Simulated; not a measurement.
# N2Br2H8, PBE: a self-consistent calculation at fixed positions

Program: an electronic-structure code (development build), plane waves with its own PAW datasets. The cell is strained, with displaced atoms. It was generated, and needn't be a real material.

## Input

Lengths are in Å, energies in eV and positions fractional. Keys for the starting density, mixing and convergence are left out.

```yaml
crystal:
  lattice:
    - [5.818313, -0.076411, 0.026629]
    - [-0.076411, 5.512742, 0.016594]
    - [0.018905, 0.01178, 4.159099]
  atoms:
    - { symbol: "N", position: [0.00193, 0.972392, 0.979182] }
    - { symbol: "N", position: [0.503628, 0.497163, 0.021503] }
    - { symbol: Br, position: [0.015322, 0.503679, 0.483898] }
    - { symbol: Br, position: [0.503113, 0.99014, 0.528384] }
    - { symbol: H, position: [7.7e-05, 0.134775, 0.107691] }
    - { symbol: H, position: [0.353247, 0.496895, 0.166023] }
    - { symbol: H, position: [0.999187, 0.847191, 0.186668] }
    - { symbol: H, position: [0.65991, 0.496751, 0.141869] }
    - { symbol: H, position: [0.493247, 0.346743, 0.833991] }
    - { symbol: H, position: [0.844483, 0.010633, 0.855108] }
    - { symbol: H, position: [0.489079, 0.647408, 0.844141] }
    - { symbol: H, position: [0.152231, 0.986336, 0.861178] }
kpoints:
  mp_grid: { grid: [3, 3, 4], shift: [0.5, 0.5, 0.5] }
magnetization:
  spin_polarized: false
scf:
  occupations: { method: fermi_dirac }
  lower_state_search: "off"
hamiltonian:
  pseudopotentials: { kind: paw }
  xc: pbe
basis:
  ecutwfc: 420
```

## Result

- Free energy: -6466.8667 eV per cell, -538.9056 eV per atom (its zero depends on the PAW datasets)
- Energy extrapolated to zero smearing: -6466.8667 eV per cell
- Valence electrons: 32
- k-points at the start of the run: 18
- Spin: not polarised

Electrons near each atom are the smooth valence density's integral over a sphere (radii in Å: N 1.02, Br 1.40, H 0.66). The spheres may overlap, only waves up to 11 Å⁻¹ are summed, and the values aren't ionic charges.

| Atom | Electrons |
|---|---|
| N 1 | 5.56 |
| N 2 | 5.45 |
| Br 3 | 6.10 |
| Br 4 | 6.09 |
| H 5 | 0.91 |
| H 6 | 0.87 |
| H 7 | 0.80 |
| H 8 | 0.89 |
| H 9 | 0.75 |
| H 10 | 0.82 |
| H 11 | 0.79 |
| H 12 | 0.97 |

Long-wave Fourier components of the smooth valence density, as its integral over the cell times exp(-iG·r), in electrons:

| h k l | d, Å | Re | Im |
|---|---|---|---|
| 1 0 0 | 5.816 | -0.02 | -0.43 |
| 0 1 0 | 5.511 | -0.04 | 1.19 |
| 0 0 1 | 4.159 | 2.30 | 0.37 |
| 1 -1 0 | 4.056 | 2.26 | -0.29 |
| 1 1 0 | 3.948 | 2.54 | 1.06 |
| 1 0 1 | 3.398 | 0.05 | -0.53 |
| 1 0 -1 | 3.368 | 0.10 | 1.17 |
| 0 1 1 | 3.329 | 0.15 | 2.80 |
| 0 1 -1 | 3.310 | 0.12 | -2.50 |
| 2 0 0 | 2.908 | 13.5 | -0.74 |
| 1 -1 1 | 2.906 | 13.3 | -1.37 |
| 1 -1 -1 | 2.901 | 13.4 | -0.78 |
| 1 1 1 | 2.878 | 13.4 | -0.07 |
| 1 1 -1 | 2.848 | 13.0 | 0.28 |

This state isn't known to be the ground state.
